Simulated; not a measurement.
# Cu6K2Se4, r2SCAN with spin-orbit coupling: a self-consistent calculation at fixed positions

Program: an electronic-structure code (development build), plane waves with its own PAW datasets. The cell is a known structure type with other elements put in, at an estimated volume. It was generated, and needn't be a real material.

## Input

Lengths are in Å, energies in eV and positions fractional. Keys for the starting density, mixing and convergence are left out.

```yaml
crystal:
  lattice:
    - [0.0, 4.206824, 0.0]
    - [7.96936, -2.103412, 0.0]
    - [3.625066, 0.0, -7.583079]
  atoms:
    - { symbol: Cu, position: [0.68846, 0.37692, 0.55987] }
    - { symbol: Cu, position: [0.31154, 0.62308, 0.44013] }
    - { symbol: K, position: [0.13545, 0.2709, 0.9526] }
    - { symbol: K, position: [0.86455, 0.7291, 0.0474] }
    - { symbol: Cu, position: [0.59465, 0.1893, 0.35129] }
    - { symbol: Cu, position: [0.40535, 0.8107, 0.64871] }
    - { symbol: Se, position: [0.51514, 0.03028, 0.78714] }
    - { symbol: Se, position: [0.48486, 0.96972, 0.21286] }
    - { symbol: Se, position: [0.20383, 0.40766, 0.29386] }
    - { symbol: Se, position: [0.79617, 0.59234, 0.70614] }
    - { symbol: Cu, position: [0.05605, 0.1121, 0.60162] }
    - { symbol: Cu, position: [0.94395, 0.8879, 0.39838] }
kpoints:
  mp_grid: { grid: [5, 3, 3], shift: [0.0, 0.5, 0.5] }
magnetization:
  noncollinear: true
  spin_orbit: true
scf:
  occupations: { method: gaussian, width: 0.028 }
hamiltonian:
  pseudopotentials: { kind: paw_fr }
  xc: r2scan
basis:
  ecutwfc: 500
```

## Result

- Free energy: -64765.7023 eV per cell, -5397.1419 eV per atom (its zero depends on the PAW datasets)
- Energy extrapolated to zero smearing: -64765.7023 eV per cell
- Valence electrons: 196
- k-points at the start of the run: 23
- Spin: spinor wavefunctions, with every site's spin moment under 0.01 μB

Electrons near each atom are the smooth valence density's integral over a sphere (radii in Å: Cu 1.40, K 1.40, Se 1.40). The spheres may overlap, only waves up to 11 Å⁻¹ are summed, and the values aren't ionic charges.

| Atom | Electrons |
|---|---|
| Cu 1 | 18.32 |
| Cu 2 | 18.32 |
| K 3 | 7.87 |
| K 4 | 7.87 |
| Cu 5 | 18.34 |
| Cu 6 | 18.34 |
| Se 7 | 15.13 |
| Se 8 | 15.13 |
| Se 9 | 15.08 |
| Se 10 | 15.08 |
| Cu 11 | 18.35 |
| Cu 12 | 18.35 |

Long-wave Fourier components of the smooth valence density, as its integral over the cell times exp(-iG·r), in electrons:

| h k l | d, Å | Re | Im |
|---|---|---|---|
| 0 0 1 | 7.583 | -70.3 | 0.00 |
| 0 1 0 | 7.190 | 17.4 | 0.00 |
| 0 1 1 | 6.915 | -3.86 | 0.00 |
| 0 1 -1 | 4.362 | 13.5 | 0.00 |
| 0 1 2 | 4.179 | -9.25 | 0.00 |
| 1 0 0 | 4.038 | -18.6 | 0.00 |
| 1 -1 0 | 4.038 | -18.6 | 0.00 |
| 0 2 1 | 3.980 | 20.0 | 0.00 |
| 0 0 2 | 3.792 | -10.4 | 0.00 |
| 1 0 1 | 3.758 | -9.69 | 0.00 |
| 1 -1 -1 | 3.758 | -9.69 | 0.00 |
| 0 2 0 | 3.595 | 4.18 | 0.00 |
| 0 2 2 | 3.458 | -24.9 | 0.00 |
| 1 0 -1 | 3.397 | 14.2 | 0.00 |

This state isn't known to be the ground state.
